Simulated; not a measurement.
# F5NaBiCs2, r2SCAN: a self-consistent calculation at fixed positions

Program: an electronic-structure code (development build), plane waves with its own PAW datasets. The cell is a crystal's, with a point defect. It was generated, and needn't be a real material.

## Input

Lengths are in Å, energies in eV and positions fractional. Keys for the starting density, mixing and convergence are left out.

```yaml
crystal:
  lattice:
    - [0.016977, 4.618858, 4.771931]
    - [4.678553, -0.012483, 4.801391]
    - [4.696229, 4.665994, -0.030159]
  atoms:
    - { symbol: F, position: [0.750012, 0.258937, 0.229079] }
    - { symbol: F, position: [0.255864, 0.745463, 0.761071] }
    - { symbol: F, position: [0.781178, 0.223399, 0.755932] }
    - { symbol: F, position: [0.240365, 0.242136, 0.75795] }
    - { symbol: F, position: [0.761681, 0.756142, 0.24558] }
    - { symbol: Na, position: [0.498619, 0.510325, 0.499668] }
    - { symbol: Bi, position: [0.00358, 0.998447, 1.0e-06] }
    - { symbol: Cs, position: [0.230718, 0.260129, 0.252237] }
    - { symbol: Cs, position: [0.751008, 0.74703, 0.748148] }
kpoints:
  mp_grid: { grid: [4, 4, 4], shift: [0.0, 0.0, 0.0] }
magnetization:
  spin_polarized: false
scf:
  occupations: { method: tetrahedron }
  lower_state_search: "off"
hamiltonian:
  pseudopotentials: { kind: paw }
  xc: r2scan
basis:
  ecutwfc: 500
```

## Result

- Free energy: -29328.4905 eV per cell, -3258.7212 eV per atom (its zero depends on the PAW datasets)
- Valence electrons: 77
- k-points at the start of the run: 36
- Spin: not polarised

Electrons near each atom are the smooth valence density's integral over a sphere (radii in Å: F 0.96, Na 1.40, Bi 1.40, Cs 1.40). The spheres may overlap, only waves up to 11 Å⁻¹ are summed, and the values aren't ionic charges.

| Atom | Electrons |
|---|---|
| F 1 | 6.70 |
| F 2 | 6.70 |
| F 3 | 6.71 |
| F 4 | 6.70 |
| F 5 | 6.70 |
| Na 6 | 8.21 |
| Bi 7 | 12.61 |
| Cs 8 | 6.68 |
| Cs 9 | 6.68 |

Long-wave Fourier components of the smooth valence density, as its integral over the cell times exp(-iG·r), in electrons:

| h k l | d, Å | Re | Im |
|---|---|---|---|
| 0 0 1 | 5.473 | 5.81 | 6.58 |
| 0 1 0 | 5.445 | 4.48 | -5.83 |
| 1 1 1 | 5.427 | 6.14 | 6.81 |
| 1 0 0 | 5.401 | 6.52 | 6.15 |
| 1 1 0 | 4.801 | 14.2 | -1.56 |
| 0 1 1 | 4.679 | 14.1 | 0.43 |
| 1 0 1 | 4.648 | 27.1 | 0.54 |
| 0 1 -1 | 3.361 | 17.1 | -2.32 |
| 1 0 -1 | 3.351 | 5.41 | -0.12 |
| 1 2 1 | 3.351 | 5.39 | 0.07 |
| 2 1 1 | 3.319 | 17.0 | 1.42 |
| 1 1 2 | 3.310 | 16.9 | -0.36 |
| 1 -1 0 | 3.285 | 16.9 | 2.66 |
| 1 1 -1 | 2.892 | 1.05 | -5.16 |

This state isn't known to be the ground state.
